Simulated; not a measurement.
# Cs4Ge2S6, r2SCAN: a self-consistent calculation at fixed positions

Program: an electronic-structure code (development build), plane waves with its own PAW datasets. The cell is a known structure type with other elements put in, then strained and with its atoms displaced. It was generated, and needn't be a real material.

## Input

Lengths are in Å, energies in eV and positions fractional. Keys for the starting density, mixing and convergence are left out.

```yaml
crystal:
  lattice:
    - [0.000172, 6.894874, 2.5e-05]
    - [6.712434, -3.447269, 0.000219]
    - [1.176869, 3.447438, -7.873053]
  atoms:
    - { symbol: Cs, position: [0.879539, 0.574159, 0.813631] }
    - { symbol: Cs, position: [0.125249, 0.427263, 0.186887] }
    - { symbol: Cs, position: [0.285187, 0.201748, 0.633103] }
    - { symbol: Cs, position: [0.716753, 0.799086, 0.360294] }
    - { symbol: Ge, position: [0.435929, 0.051112, 0.180487] }
    - { symbol: Ge, position: [0.565765, 0.942139, 0.820729] }
    - { symbol: S, position: [0.745826, 0.004769, 0.996003] }
    - { symbol: S, position: [0.256403, 0.00282, 0.00195] }
    - { symbol: S, position: [0.570669, 0.367219, 0.227017] }
    - { symbol: S, position: [0.431157, 0.636905, 0.780001] }
    - { symbol: S, position: [0.216637, 0.831692, 0.405591] }
    - { symbol: S, position: [0.788906, 0.183313, 0.603541] }
kpoints:
  mp_grid: { grid: [3, 3, 3], shift: [0.0, 0.0, 0.5] }
magnetization:
  spin_polarized: false
scf:
  occupations: { method: fermi_dirac }
  lower_state_search: "off"
hamiltonian:
  pseudopotentials: { kind: paw }
  xc: r2scan
basis:
  ecutwfc: 500
```

## Result

- Free energy: -36797.5797 eV per cell, -3066.4650 eV per atom (its zero depends on the PAW datasets)
- Energy extrapolated to zero smearing: -36797.5797 eV per cell
- Valence electrons: 100
- k-points at the start of the run: 14
- Spin: not polarised

Electrons near each atom are the smooth valence density's integral over a sphere (radii in Å: Cs 1.40, Ge 1.40, S 1.32). The spheres may overlap, only waves up to 11 Å⁻¹ are summed, and the values aren't ionic charges.

| Atom | Electrons |
|---|---|
| Cs 1 | 6.70 |
| Cs 2 | 6.70 |
| Cs 3 | 6.71 |
| Cs 4 | 6.71 |
| Ge 5 | 13.42 |
| Ge 6 | 13.46 |
| S 7 | 5.45 |
| S 8 | 5.41 |
| S 9 | 5.40 |
| S 10 | 5.46 |
| S 11 | 5.42 |
| S 12 | 5.39 |

Long-wave Fourier components of the smooth valence density, as its integral over the cell times exp(-iG·r), in electrons:

| h k l | d, Å | Re | Im |
|---|---|---|---|
| 0 0 1 | 7.873 | 10.8 | 0.02 |
| 0 1 0 | 6.639 | 23.6 | 0.14 |
| 1 0 1 | 5.840 | -17.1 | 0.68 |
| 1 -1 0 | 5.839 | -16.3 | 0.24 |
| 1 0 0 | 5.577 | -23.0 | 0.03 |
| 1 -1 1 | 5.577 | -22.6 | 0.61 |
| 0 1 1 | 5.491 | 2.20 | 0.26 |
| 0 1 -1 | 4.742 | 13.1 | 0.59 |
| 1 0 2 | 4.125 | 2.86 | -1.22 |
| 1 -1 -1 | 4.125 | 3.83 | 0.83 |
| 0 0 2 | 3.937 | -18.6 | 0.35 |
| 1 0 -1 | 3.856 | 0.79 | 0.00 |
| 1 -1 2 | 3.856 | -0.84 | -0.22 |
| 1 1 1 | 3.730 | -7.86 | 0.42 |

This state isn't known to be the ground state.
